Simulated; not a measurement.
# Si2In4Mg2Se16Al4Li4, r2SCAN: a self-consistent calculation at fixed positions

Program: an electronic-structure code (development build), plane waves with its own PAW datasets. The cell is a stack of two films. It was generated, and needn't be a real material.

## Input

Lengths are in Å, energies in eV and positions fractional. Keys for the starting density, mixing and convergence are left out.

```yaml
crystal:
  lattice:
    - [8.276941, 0.013396, -0.127545]
    - [0.011013, 7.102321, 0.129751]
    - [-0.217096, 0.268642, 14.206345]
  atoms:
    - { symbol: Si, position: [0.263048, 0.051615, 0.34521] }
    - { symbol: Si, position: [0.7651, 0.402844, 0.093247] }
    - { symbol: In, position: [0.520692, 0.908726, 0.079603] }
    - { symbol: In, position: [0.513957, 0.546256, 0.335075] }
    - { symbol: In, position: [0.012619, 0.892831, 0.088289] }
    - { symbol: In, position: [0.023565, 0.533944, 0.344389] }
    - { symbol: Mg, position: [0.275318, 0.389065, 0.0907] }
    - { symbol: Mg, position: [0.761309, 0.067471, 0.345612] }
    - { symbol: Se, position: [0.499485, 0.882105, 0.398841] }
    - { symbol: Se, position: [0.533903, 0.571475, 0.152144] }
    - { symbol: Se, position: [0.042588, 0.883159, 0.404223] }
    - { symbol: Se, position: [0.002051, 0.563293, 0.15107] }
    - { symbol: Se, position: [0.274081, 0.019875, 0.171296] }
    - { symbol: Se, position: [0.772249, 0.417759, 0.429595] }
    - { symbol: Se, position: [0.261348, 0.369578, 0.397575] }
    - { symbol: Se, position: [0.774064, 0.082404, 0.148175] }
    - { symbol: Se, position: [0.960694, 0.478282, 0.659508] }
    - { symbol: Se, position: [0.742502, 0.960582, 0.596236] }
    - { symbol: Se, position: [0.462548, 0.970556, 0.825151] }
    - { symbol: Se, position: [0.235485, 0.467323, 0.885103] }
    - { symbol: Se, position: [0.985571, 0.952841, 0.810426] }
    - { symbol: Se, position: [0.707611, 0.444125, 0.903577] }
    - { symbol: Se, position: [0.48195, 0.448139, 0.668034] }
    - { symbol: Se, position: [0.204968, 0.954832, 0.58011] }
    - { symbol: Al, position: [0.981957, 0.836957, 0.658283] }
    - { symbol: Al, position: [0.718957, 0.347168, 0.59436] }
    - { symbol: Al, position: [0.465394, 0.330242, 0.819093] }
    - { symbol: Al, position: [0.230198, 0.839637, 0.886456] }
    - { symbol: Li, position: [0.472938, 0.838349, 0.66369] }
    - { symbol: Li, position: [0.235606, 0.340493, 0.588522] }
    - { symbol: Li, position: [0.964737, 0.333031, 0.819791] }
    - { symbol: Li, position: [0.735947, 0.827741, 0.893237] }
kpoints:
  mp_grid: { grid: [2, 3, 2], shift: [0.5, 0.0, 0.0] }
magnetization:
  spin_polarized: false
scf:
  occupations: { method: cold, width: 0.1873 }
  lower_state_search: "off"
hamiltonian:
  pseudopotentials: { kind: paw }
  xc: r2scan
basis:
  ecutwfc: 500
```

## Result

- Free energy: -118230.0667 eV per cell, -3694.6896 eV per atom (its zero depends on the PAW datasets)
- Energy extrapolated to zero smearing: -118230.0653 eV per cell
- Valence electrons: 360
- k-points at the start of the run: 6
- Spin: not polarised

Electrons near each atom are the smooth valence density's integral over a sphere (radii in Å: Si 1.40, In 1.40, Mg 1.40, Se 1.40, Al 1.40, Li 1.40). The spheres may overlap, only waves up to 11 Å⁻¹ are summed, and the values aren't ionic charges.

| Atom | Electrons |
|---|---|
| Si 1 | 3.29 |
| Si 2 | 3.21 |
| In 3 | 11.54 |
| In 4 | 11.52 |
| In 5 | 11.55 |
| In 6 | 11.60 |
| Mg 7 | 8.67 |
| Mg 8 | 8.72 |
| Se 9 | 15.10 |
| Se 10 | 15.20 |
| Se 11 | 15.08 |
| Se 12 | 15.21 |
| Se 13 | 15.13 |
| Se 14 | 15.18 |
| Se 15 | 15.26 |
| Se 16 | 15.20 |
| Se 17 | 15.16 |
| Se 18 | 15.12 |
| Se 19 | 15.17 |
| Se 20 | 15.10 |
| Se 21 | 15.22 |
| Se 22 | 15.06 |
| Se 23 | 15.26 |
| Se 24 | 15.14 |
| Al 25 | 2.33 |
| Al 26 | 2.05 |
| Al 27 | 2.21 |
| Al 28 | 1.97 |
| Li 29 | 2.68 |
| Li 30 | 2.61 |
| Li 31 | 2.71 |
| Li 32 | 2.54 |

Long-wave Fourier components of the smooth valence density, as its integral over the cell times exp(-iG·r), in electrons:

| h k l | d, Å | Re | Im |
|---|---|---|---|
| 0 0 1 | 14.194 | -11.5 | -30.6 |
| 1 0 0 | 8.274 | 0.91 | -1.31 |
| 1 0 -1 | 7.246 | -6.93 | -3.09 |
| 0 1 0 | 7.099 | -1.95 | 11.9 |
| 0 0 2 | 7.097 | -12.1 | -2.14 |
| 1 0 1 | 7.054 | -10.4 | -1.17 |
| 0 1 1 | 6.446 | 4.02 | 3.35 |
| 0 1 -1 | 6.256 | -11.8 | -0.81 |
| 1 0 -2 | 5.471 | -3.62 | 8.34 |
| 1 1 0 | 5.398 | 5.76 | 2.87 |
| 1 -1 0 | 5.377 | -0.39 | -4.48 |
| 1 0 2 | 5.307 | 6.92 | -2.11 |
| 0 1 2 | 5.115 | 10.5 | -18.6 |
| 1 -1 -1 | 5.110 | -5.91 | 0.85 |

This state isn't known to be the ground state.
